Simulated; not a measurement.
# NbCrTe6, PBE0: a self-consistent calculation at fixed positions

Program: an electronic-structure code (development build), plane waves with its own PAW datasets. The cell is a known structure type with other elements put in, at an estimated volume. It was generated, and needn't be a real material.

## Input

Lengths are in Å, energies in eV and positions fractional. Keys for the starting density, mixing and convergence are left out.

```yaml
crystal:
  lattice:
    - [0.0, 7.561781, 0.0]
    - [7.561781, 0.0, 0.0]
    - [3.780891, 3.780891, -5.768721]
  atoms:
    - { symbol: Nb, position: [0.0, 0.0, 0.0] }
    - { symbol: Cr, position: [0.5, 0.5, 0.0] }
    - { symbol: Te, position: [0.244, 0.244, 0.0] }
    - { symbol: Te, position: [0.244, 0.756, 0.0] }
    - { symbol: Te, position: [0.756, 0.756, 0.0] }
    - { symbol: Te, position: [0.756, 0.244, 0.0] }
    - { symbol: Te, position: [0.216, 0.216, 0.568] }
    - { symbol: Te, position: [0.784, 0.784, 0.432] }
kpoints:
  mp_grid: { grid: [2, 2, 2], shift: [0, 0, 0] }
magnetization:
  spin_polarized: false
scf:
  occupations: { method: fermi_dirac }
hamiltonian:
  pseudopotentials: { kind: paw }
  xc: pbe0
basis:
  ecutwfc: 420
```

## Result

The hybrid ran on the mesh above. Its free energy and density were then corrected to a 3×3×3 mesh, by adding the change that a PBE run showed between the two meshes.

- Free energy: -49825.0169 eV per cell, -6228.1271 eV per atom (its zero depends on the PAW datasets)
- Valence electrons: 123
- k-points at the start of the run: 4
- Spin: not polarised

Electrons near each atom are the smooth valence density's integral over a sphere (radii in Å: Nb 1.40, Cr 1.40, Te 1.40). The spheres may overlap, only waves up to 11 Å⁻¹ are summed, and the values aren't ionic charges.

| Atom | Electrons |
|---|---|
| Nb 1 | 11.72 |
| Cr 2 | 12.89 |
| Te 3 | 14.07 |
| Te 4 | 14.07 |
| Te 5 | 14.07 |
| Te 6 | 14.07 |
| Te 7 | 14.09 |
| Te 8 | 14.09 |

Long-wave Fourier components of the smooth valence density, as its integral over the cell times exp(-iG·r), in electrons:

| h k l | d, Å | Re | Im |
|---|---|---|---|
| 0 1 0 | 6.324 | 6.42 | 0.00 |
| 0 1 1 | 6.324 | 6.42 | 0.00 |
| 1 0 0 | 6.324 | 6.42 | 0.00 |
| 1 0 1 | 6.324 | 6.42 | 0.00 |
| 0 0 1 | 5.769 | 52.3 | 0.00 |
| 1 1 1 | 5.347 | 48.7 | 0.00 |
| 1 -1 0 | 5.347 | 48.7 | 0.00 |
| 1 -1 1 | 3.921 | -1.27 | 0.00 |
| 1 1 0 | 3.921 | -1.27 | 0.00 |
| 1 1 2 | 3.921 | -1.27 | 0.00 |
| 1 -1 -1 | 3.921 | -1.27 | 0.00 |
| 0 2 1 | 3.781 | -3.15 | 0.00 |
| 2 0 1 | 3.781 | -3.15 | 0.00 |
| 0 1 -1 | 3.428 | -13.3 | 0.00 |

This state isn't known to be the ground state.
